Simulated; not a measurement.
# Se4Mo2, r2SCAN: a self-consistent calculation at fixed positions

Program: an electronic-structure code (development build), plane waves with its own PAW datasets. The cell is strained, with displaced atoms. It was generated, and needn't be a real material.

## Input

Lengths are in Å, energies in eV and positions fractional. Keys for the starting density, mixing and convergence are left out.

```yaml
crystal:
  lattice:
    - [1.684179, 2.850887, 0.031669]
    - [-1.538822, 2.766966, -0.07001]
    - [0.398926, -0.086848, 12.810072]
  atoms:
    - { symbol: Se, position: [0.320485, 0.338613, 0.623777] }
    - { symbol: Se, position: [0.672495, 0.668169, 0.125436] }
    - { symbol: Se, position: [0.335423, 0.329426, 0.874234] }
    - { symbol: Se, position: [0.666953, 0.67284, 0.376041] }
    - { symbol: Mo, position: [0.322212, 0.336023, 0.248308] }
    - { symbol: Mo, position: [0.669508, 0.667991, 0.754161] }
kpoints:
  mp_grid: { grid: [6, 7, 2], shift: [0.5, 0.5, 0.0] }
magnetization:
  spin_polarized: false
scf:
  occupations: { method: fermi_dirac }
  lower_state_search: "off"
hamiltonian:
  pseudopotentials: { kind: paw }
  xc: r2scan
basis:
  ecutwfc: 500
```

## Result

- Free energy: -31851.2764 eV per cell, -5308.5461 eV per atom (its zero depends on the PAW datasets)
- Energy extrapolated to zero smearing: -31851.2759 eV per cell
- Valence electrons: 92
- k-points at the start of the run: 42
- Spin: not polarised

Electrons near each atom are the smooth valence density's integral over a sphere (radii in Å: Se 1.40, Mo 1.40). The spheres may overlap, only waves up to 11 Å⁻¹ are summed, and the values aren't ionic charges.

| Atom | Electrons |
|---|---|
| Se 1 | 15.27 |
| Se 2 | 15.41 |
| Se 3 | 15.47 |
| Se 4 | 15.31 |
| Mo 5 | 13.04 |
| Mo 6 | 13.05 |

Long-wave Fourier components of the smooth valence density, as the integral over the cell of the density times exp(-iG·r), in electrons:

| h k l | d, Å | Re | Im |
|---|---|---|---|
| 0 0 1 | 12.790 | 0.26 | 0.01 |
| 0 0 2 | 6.395 | -23.9 | 0.38 |
| 0 0 3 | 4.263 | -1.71 | 0.00 |
| 0 0 4 | 3.197 | -28.8 | -0.65 |
| 1 0 0 | 2.855 | -27.0 | -0.30 |
| 1 0 1 | 2.815 | 12.7 | 0.42 |
| 1 1 0 | 2.806 | -29.9 | 0.05 |
| 1 0 -1 | 2.759 | -13.5 | 0.70 |
| 1 1 -1 | 2.750 | 12.9 | -0.28 |
| 1 1 1 | 2.732 | -12.6 | 0.38 |
| 0 1 0 | 2.728 | -27.1 | 0.38 |
| 0 1 -1 | 2.703 | -13.0 | 0.00 |
| 1 0 2 | 2.655 | 5.41 | -1.07 |
| 0 1 1 | 2.636 | 13.1 | -0.40 |

This state isn't known to be the ground state.
